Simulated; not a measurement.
# Mn2Cs2C6N6, PBE: a self-consistent calculation at fixed positions

Program: an electronic-structure code (development build), plane waves with its own PAW datasets. The cell is a crystal's, with a point defect. It was generated, and needn't be a real material.

## Input

Lengths are in Å, energies in eV and positions fractional. Keys for the starting density, mixing and convergence are left out.

```yaml
crystal:
  lattice:
    - [0.045747, 5.409309, 5.349379]
    - [5.537036, -0.029213, 5.424339]
    - [5.536569, 5.483802, -0.028746]
  atoms:
    - { symbol: Mn, position: [0.999825, 0.00915, 0.985839], spin: 4.5 }
    - { symbol: Mn, position: [0.492108, 0.493154, 0.506771], spin: 4.5 }
    - { symbol: Cs, position: [0.252629, 0.249446, 0.249678], spin: 0.0 }
    - { symbol: Cs, position: [0.750385, 0.74545, 0.741708], spin: 0.0 }
    - { symbol: C, position: [0.688371, 0.326095, 0.323518], spin: 0.0 }
    - { symbol: C, position: [0.330051, 0.670673, 0.317082], spin: 0.0 }
    - { symbol: C, position: [0.312701, 0.679724, 0.677672], spin: 0.0 }
    - { symbol: C, position: [0.672943, 0.308273, 0.676742], spin: 0.0 }
    - { symbol: "N", position: [0.328679, 0.307173, 0.683186], spin: 0.0 }
    - { symbol: C, position: [0.681281, 0.684327, 0.3138], spin: 0.0 }
    - { symbol: "N", position: [0.802995, 0.201507, 0.203339], spin: 0.0 }
    - { symbol: "N", position: [0.207943, 0.802676, 0.197634], spin: 0.0 }
    - { symbol: "N", position: [0.203308, 0.796155, 0.803983], spin: 0.0 }
    - { symbol: C, position: [0.80649, 0.211135, 0.794003], spin: 0.0 }
    - { symbol: "N", position: [0.203183, 0.200513, 0.795872], spin: 0.0 }
    - { symbol: "N", position: [0.786903, 0.783766, 0.214876], spin: 0.0 }
kpoints:
  mp_grid: { grid: [3, 3, 3], shift: [0.5, 0.5, 0.5] }
magnetization:
  spin_polarized: true
scf:
  occupations: { method: fermi_dirac, width: 0.0569 }
hamiltonian:
  pseudopotentials: { kind: paw }
  xc: pbe
total_charge: 1
basis:
  ecutwfc: 420
```

## Result

- Free energy: -22947.0933 eV per cell, -1434.1933 eV per atom (its zero depends on the PAW datasets)
- Energy extrapolated to zero smearing: -22947.0743 eV per cell
- Valence electrons: 101
- k-points at the start of the run: 14
- Spin: collinear
- Total spin moment of the cell: about 3.0 μB

Electrons near each atom are the smooth valence density's integral over a sphere (radii in Å: Mn 1.40, Cs 1.40, C 1.06, N 1.02). The spheres may overlap, only waves up to 11 Å⁻¹ are summed, and the values aren't ionic charges. The spin moments are the program's own, from other spheres that don't overlap.

| Atom | Electrons | Spin moment, μB |
|---|---|---|
| Mn 1 | 14.03 | 3.59 |
| Mn 2 | 15.84 | -0.79 |
| Cs 3 | 6.65 | 0.00 |
| Cs 4 | 6.65 | 0.00 |
| C 5 | 3.96 | 0.03 |
| C 6 | 4.06 | 0.03 |
| C 7 | 3.96 | 0.03 |
| C 8 | 3.89 | 0.04 |
| N 9 | 5.16 | 0.03 |
| C 10 | 4.79 | 0.01 |
| N 11 | 4.89 | -0.01 |
| N 12 | 4.93 | -0.04 |
| N 13 | 4.92 | -0.02 |
| C 14 | 3.82 | -0.16 |
| N 15 | 5.12 | 0.03 |
| N 16 | 5.44 | 0.01 |

Long-wave Fourier components of the smooth valence density, as its integral over the cell times exp(-iG·r), in electrons:

| h k l | d, Å | Re | Im |
|---|---|---|---|
| 0 1 0 | 6.343 | -1.95 | -1.38 |
| 0 0 1 | 6.342 | -2.19 | 1.43 |
| 1 1 1 | 6.297 | -2.10 | -2.23 |
| 1 0 0 | 6.227 | -2.14 | -2.25 |
| 0 1 1 | 5.514 | 33.6 | 0.95 |
| 1 0 1 | 5.460 | 35.4 | -0.19 |
| 1 1 0 | 5.400 | 31.3 | 0.06 |
| 1 1 2 | 3.896 | 28.4 | 1.93 |
| 0 1 -1 | 3.877 | 25.1 | 0.34 |
| 1 2 1 | 3.875 | 23.9 | 1.64 |
| 1 -1 0 | 3.864 | 27.6 | -0.30 |
| 1 0 -1 | 3.842 | 23.6 | -0.39 |
| 2 1 1 | 3.803 | 26.0 | 1.34 |
| 1 2 2 | 3.325 | -2.53 | -1.99 |

This state isn't known to be the ground state.
